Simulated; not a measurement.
# F8Zn2Sr2, PBE: a self-consistent calculation at fixed positions

Program: an electronic-structure code (development build), plane waves with its own PAW datasets. The cell is strained, with displaced atoms. It was generated, and needn't be a real material.

## Input

Lengths are in Å, energies in eV and positions fractional. Keys for the starting density, mixing and convergence are left out.

```yaml
crystal:
  lattice:
    - [-0.079353, 5.393172, -0.050963]
    - [5.46005, -0.079353, 0.033409]
    - [2.654607, 2.711431, -5.819663]
  atoms:
    - { symbol: F, position: [0.235166, 0.322347, 0.810445] }
    - { symbol: F, position: [0.073919, 0.171203, 0.36069] }
    - { symbol: F, position: [0.952501, 0.854797, 0.841822] }
    - { symbol: F, position: [0.615165, 0.503746, 0.334422] }
    - { symbol: F, position: [0.529205, 0.928205, 0.663717] }
    - { symbol: F, position: [0.66569, 0.067668, 0.162266] }
    - { symbol: F, position: [0.82444, 0.41313, 0.657085] }
    - { symbol: F, position: [0.15703, 0.756769, 0.147417] }
    - { symbol: Zn, position: [0.030463, 0.019719, 0.973641] }
    - { symbol: Zn, position: [0.738108, 0.235703, 0.482504] }
    - { symbol: Sr, position: [0.527854, 0.538201, 0.9722] }
    - { symbol: Sr, position: [0.259918, 0.741213, 0.489901] }
kpoints:
  mp_grid: { grid: [4, 4, 3], shift: [0.5, 0.5, 0.0] }
magnetization:
  spin_polarized: false
scf:
  occupations: { method: gaussian, width: 0.1877 }
  lower_state_search: "off"
hamiltonian:
  pseudopotentials: { kind: paw }
  xc: pbe
basis:
  ecutwfc: 420
```

## Result

- Free energy: -20205.7256 eV per cell, -1683.8105 eV per atom (its zero depends on the PAW datasets)
- Energy extrapolated to zero smearing: -20205.7256 eV per cell
- Valence electrons: 100
- k-points at the start of the run: 24
- Spin: not polarised

Electrons near each atom are the smooth valence density's integral over a sphere (radii in Å: F 0.96, Zn 1.40, Sr 1.40). The spheres may overlap, only waves up to 11 Å⁻¹ are summed, and the values aren't ionic charges.

| Atom | Electrons |
|---|---|
| F 1 | 6.84 |
| F 2 | 6.76 |
| F 3 | 6.86 |
| F 4 | 6.77 |
| F 5 | 6.83 |
| F 6 | 6.72 |
| F 7 | 6.73 |
| F 8 | 6.75 |
| Zn 9 | 13.54 |
| Zn 10 | 13.05 |
| Sr 11 | 8.00 |
| Sr 12 | 8.02 |

Long-wave Fourier components of the smooth valence density, as the integral over the cell of the density times exp(-iG·r), in electrons:

| h k l | d, Å | Re | Im |
|---|---|---|---|
| 0 0 1 | 5.810 | -1.36 | 2.55 |
| 0 1 0 | 4.963 | 7.94 | -5.64 |
| 1 0 1 | 4.925 | 9.84 | -6.54 |
| 0 1 1 | 4.918 | 7.88 | 9.94 |
| 1 0 0 | 4.856 | 6.48 | 6.43 |
| 1 -1 0 | 3.892 | -0.19 | 0.14 |
| 1 1 1 | 3.781 | 1.47 | -2.18 |
| 1 -1 1 | 3.267 | 25.5 | 2.09 |
| 1 -1 -1 | 3.201 | 26.8 | -6.59 |
| 0 1 -1 | 3.176 | 8.74 | 10.3 |
| 1 1 2 | 3.176 | 32.8 | 4.75 |
| 1 0 2 | 3.174 | 9.05 | 11.0 |
| 1 1 0 | 3.162 | 26.4 | -4.10 |
| 0 1 2 | 3.141 | 12.0 | -5.58 |

This state isn't known to be the ground state.
